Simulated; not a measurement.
# K2Zn8P6, PBEsol: a self-consistent calculation at fixed positions

Program: an electronic-structure code (development build), plane waves with its own PAW datasets. The cell is a slab in vacuum. It was generated, and needn't be a real material.

## Input

Lengths are in Å, energies in eV and positions fractional. Keys for the starting density, mixing and convergence are left out.

```yaml
crystal:
  lattice:
    - [4.081346, 0.0, 0.0]
    - [-2.3682, 11.009883, 0.0]
    - [0.0, 0.0, 23.75591669]
  atoms:
    - { symbol: K, position: [0.981053, 0.480912, 0.48344082] }
    - { symbol: K, position: [0.336964, 0.442827, 0.6421944] }
    - { symbol: Zn, position: [0.622982, 0.859545, 0.46927899] }
    - { symbol: Zn, position: [0.163723, 0.858278, 0.61787848] }
    - { symbol: Zn, position: [0.794545, 0.076555, 0.3578056] }
    - { symbol: Zn, position: [0.200729, 0.089901, 0.52514363] }
    - { symbol: Zn, position: [0.336939, 0.243458, 0.42441259] }
    - { symbol: Zn, position: [0.761828, 0.222915, 0.5721758] }
    - { symbol: Zn, position: [0.053026, 0.732749, 0.38847157] }
    - { symbol: Zn, position: [0.511173, 0.713927, 0.56191807] }
    - { symbol: P, position: [0.530192, 0.664715, 0.44448703] }
    - { symbol: P, position: [0.945452, 0.6466, 0.59761748] }
    - { symbol: P, position: [0.847709, 0.279015, 0.37391948] }
    - { symbol: P, position: [0.278506, 0.24867, 0.51592089] }
    - { symbol: P, position: [0.212124, 0.988136, 0.4224005] }
    - { symbol: P, position: [0.708529, 0.987167, 0.55760869] }
kpoints:
  mp_grid: { grid: [5, 2, 1], shift: [0.5, 0.5, 0.0] }
magnetization:
  spin_polarized: false
scf:
  occupations: { method: fermi_dirac }
  lower_state_search: "off"
hamiltonian:
  pseudopotentials: { kind: paw }
  xc: pbesol
efield:
  axis: 3
  dipole_correction: true
  amplitude: 0.269
basis:
  ecutwfc: 420
```

## Result

- Free energy: -33714.0364 eV per cell, -2107.1273 eV per atom (its zero depends on the PAW datasets)
- Energy extrapolated to zero smearing: -33713.9546 eV per cell
- Valence electrons: 144
- k-points at the start of the run: 5
- Spin: not polarised

Electrons near each atom are the smooth valence density's integral over a sphere (radii in Å: K 1.40, Zn 1.40, P 1.39). The spheres may overlap, only waves up to 11 Å⁻¹ are summed, and the values aren't ionic charges.

| Atom | Electrons |
|---|---|
| K 1 | 7.88 |
| K 2 | 7.82 |
| Zn 3 | 11.32 |
| Zn 4 | 10.97 |
| Zn 5 | 11.08 |
| Zn 6 | 12.16 |
| Zn 7 | 11.49 |
| Zn 8 | 11.21 |
| Zn 9 | 10.95 |
| Zn 10 | 11.33 |
| P 11 | 4.45 |
| P 12 | 4.51 |
| P 13 | 4.38 |
| P 14 | 5.53 |
| P 15 | 4.23 |
| P 16 | 4.45 |

Long-wave Fourier components of the smooth valence density, as its integral over the cell times exp(-iG·r), in electrons:

| h k l | d, Å | Re | Im |
|---|---|---|---|
| 0 0 1 | 23.756 | -122 | -1.66 |
| 0 0 2 | 11.878 | 67.3 | 0.79 |
| 0 1 0 | 11.010 | 20.3 | 1.40 |
| 0 1 1 | 9.989 | -23.7 | -9.65 |
| 0 1 -1 | 9.989 | -11.3 | 6.91 |
| 0 1 2 | 8.075 | 18.1 | 9.03 |
| 0 1 -2 | 8.075 | 2.91 | -8.05 |
| 0 0 3 | 7.919 | -10.3 | 2.88 |
| 0 1 3 | 6.429 | -5.94 | 2.46 |
| 0 1 -3 | 6.429 | 0.10 | 2.10 |
| 0 0 4 | 5.939 | -23.7 | -7.12 |
| 0 2 0 | 5.505 | -24.3 | -6.97 |
| 0 2 1 | 5.363 | 11.9 | 10.0 |
| 0 2 -1 | 5.363 | 31.9 | 2.93 |

This state isn't known to be the ground state.
